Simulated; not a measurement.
# Al2Br6, r2SCAN: a self-consistent calculation at fixed positions

Program: an electronic-structure code (development build), plane waves with its own PAW datasets. The cell is a known structure type with other elements put in, at an estimated volume. It was generated, and needn't be a real material.

## Input

Lengths are in Å, energies in eV and positions fractional. Keys for the starting density, mixing and convergence are left out.

```yaml
crystal:
  lattice:
    - [3.143435, 5.444584, 0.0]
    - [-3.143435, 5.444584, 0.0]
    - [-3.143435, 1.814858, 6.044262]
  atoms:
    - { symbol: Al, position: [0.3333, 0.3334, 0.9999] }
    - { symbol: Al, position: [0.6667, 0.6666, 0.0001] }
    - { symbol: Br, position: [0.078, 0.1773, 0.234] }
    - { symbol: Br, position: [0.7447, 0.844, 0.234] }
    - { symbol: Br, position: [0.4113, 0.5107, 0.234] }
    - { symbol: Br, position: [0.922, 0.8227, 0.766] }
    - { symbol: Br, position: [0.2553, 0.156, 0.766] }
    - { symbol: Br, position: [0.5887, 0.4893, 0.766] }
kpoints:
  mp_grid: { grid: [4, 4, 3], shift: [0.0, 0.5, 0.5] }
magnetization:
  spin_polarized: false
scf:
  occupations: { method: cold, width: 0.0193 }
  lower_state_search: "off"
hamiltonian:
  pseudopotentials: { kind: paw }
  xc: r2scan
basis:
  ecutwfc: 500
```

## Result

- Free energy: -17847.7007 eV per cell, -2230.9626 eV per atom (its zero depends on the PAW datasets)
- Energy extrapolated to zero smearing: -17847.7007 eV per cell
- Valence electrons: 48
- k-points at the start of the run: 24
- Spin: not polarised

Electrons near each atom are the smooth valence density's integral over a sphere (radii in Å: Al 1.40, Br 1.40). The spheres may overlap, only waves up to 11 Å⁻¹ are summed, and the values aren't ionic charges.

| Atom | Electrons |
|---|---|
| Al 1 | 2.03 |
| Al 2 | 2.03 |
| Br 3 | 6.16 |
| Br 4 | 6.16 |
| Br 5 | 6.16 |
| Br 6 | 6.16 |
| Br 7 | 6.16 |
| Br 8 | 6.16 |

Long-wave Fourier components of the smooth valence density, as the integral over the cell of the density times exp(-iG·r), in electrons:

| h k l | d, Å | Re | Im |
|---|---|---|---|
| 0 0 1 | 6.044 | 7.07 | 0.00 |
| 1 1 0 | 5.215 | -1.52 | 0.00 |
| 0 1 1 | 5.215 | -1.52 | 0.00 |
| 1 0 0 | 5.215 | -1.52 | 0.00 |
| 1 0 -1 | 4.668 | -1.26 | 0.00 |
| 1 1 1 | 4.668 | -1.26 | 0.00 |
| 0 1 0 | 4.668 | -1.26 | 0.00 |
| 0 1 2 | 3.484 | -0.56 | 0.00 |
| 1 1 -1 | 3.484 | -0.56 | 0.00 |
| 1 0 1 | 3.484 | -0.56 | 0.00 |
| 2 1 0 | 3.143 | -8.40 | 0.00 |
| 1 2 1 | 3.143 | -8.40 | 0.00 |
| 1 -1 -1 | 3.143 | -8.40 | 0.00 |
| 0 0 2 | 3.022 | -16.1 | 0.00 |

This state isn't known to be the ground state.
